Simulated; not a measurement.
# LaIr3B2, r2SCAN: a self-consistent calculation at fixed positions

Program: an electronic-structure code (development build), plane waves with its own PAW datasets. The cell matches entry 1510723 of the Crystallography Open Database, at 1.048 times its volume per atom.

## Input

Lengths are in Å, energies in eV and positions fractional. Keys for the starting density, mixing and convergence are left out.

```yaml
crystal:
  lattice:
    - [5.630029, 0.0, 0.0]
    - [-2.815015, 4.875749, 0.0]
    - [0.0, 0.0, 3.164923]
  atoms:
    - { symbol: La, position: [0.0, 0.0, 0.0] }
    - { symbol: Ir, position: [0.5, 0.0, 0.5] }
    - { symbol: Ir, position: [0.5, 0.5, 0.5] }
    - { symbol: Ir, position: [0.0, 0.5, 0.5] }
    - { symbol: B, position: [0.3333, 0.6667, 0.0] }
    - { symbol: B, position: [0.6666, 0.3333, 0.0] }
kpoints:
  mp_grid: { grid: [4, 4, 6], shift: [0.0, 0.0, 0.5] }
magnetization:
  spin_polarized: false
scf:
  occupations: { method: gaussian, width: 0.1597 }
  lower_state_search: "off"
hamiltonian:
  pseudopotentials: { kind: paw }
  xc: r2scan
basis:
  ecutwfc: 500
```

## Result

- Free energy: -42428.1258 eV per cell, -7071.3543 eV per atom (its zero depends on the PAW datasets)
- Energy extrapolated to zero smearing: -42428.1157 eV per cell
- Valence electrons: 68
- k-points at the start of the run: 21
- Spin: not polarised

Electrons near each atom are the smooth valence density's integral over a sphere (radii in Å: La 1.40, Ir 1.40, B 1.15). The spheres may overlap, only waves up to 11 Å⁻¹ are summed, and the values aren't ionic charges.

| Atom | Electrons |
|---|---|
| La 1 | 8.29 |
| Ir 2 | 16.20 |
| Ir 3 | 16.20 |
| Ir 4 | 16.20 |
| B 5 | 2.97 |
| B 6 | 2.97 |

Long-wave Fourier components of the smooth valence density, as its integral over the cell times exp(-iG·r), in electrons:

| h k l | d, Å | Re | Im |
|---|---|---|---|
| 0 1 0 | 4.876 | -8.74 | 0.00 |
| 1 0 0 | 4.876 | -8.74 | 0.00 |
| 1 -1 0 | 4.876 | -8.74 | 0.00 |
| 0 0 1 | 3.165 | -24.1 | 0.00 |
| 1 1 0 | 2.815 | -3.65 | 0.00 |
| 1 -2 0 | 2.815 | -3.65 | 0.00 |
| 2 -1 0 | 2.815 | -3.65 | 0.00 |
| 0 1 1 | 2.655 | 10.8 | 0.00 |
| 0 1 -1 | 2.655 | 10.8 | 0.00 |
| 1 0 1 | 2.655 | 10.8 | 0.00 |
| 1 0 -1 | 2.655 | 10.8 | 0.00 |
| 1 -1 1 | 2.655 | 10.8 | 0.00 |
| 1 -1 -1 | 2.655 | 10.8 | 0.00 |
| 0 2 0 | 2.438 | 25.0 | 0.00 |

This state isn't known to be the ground state.
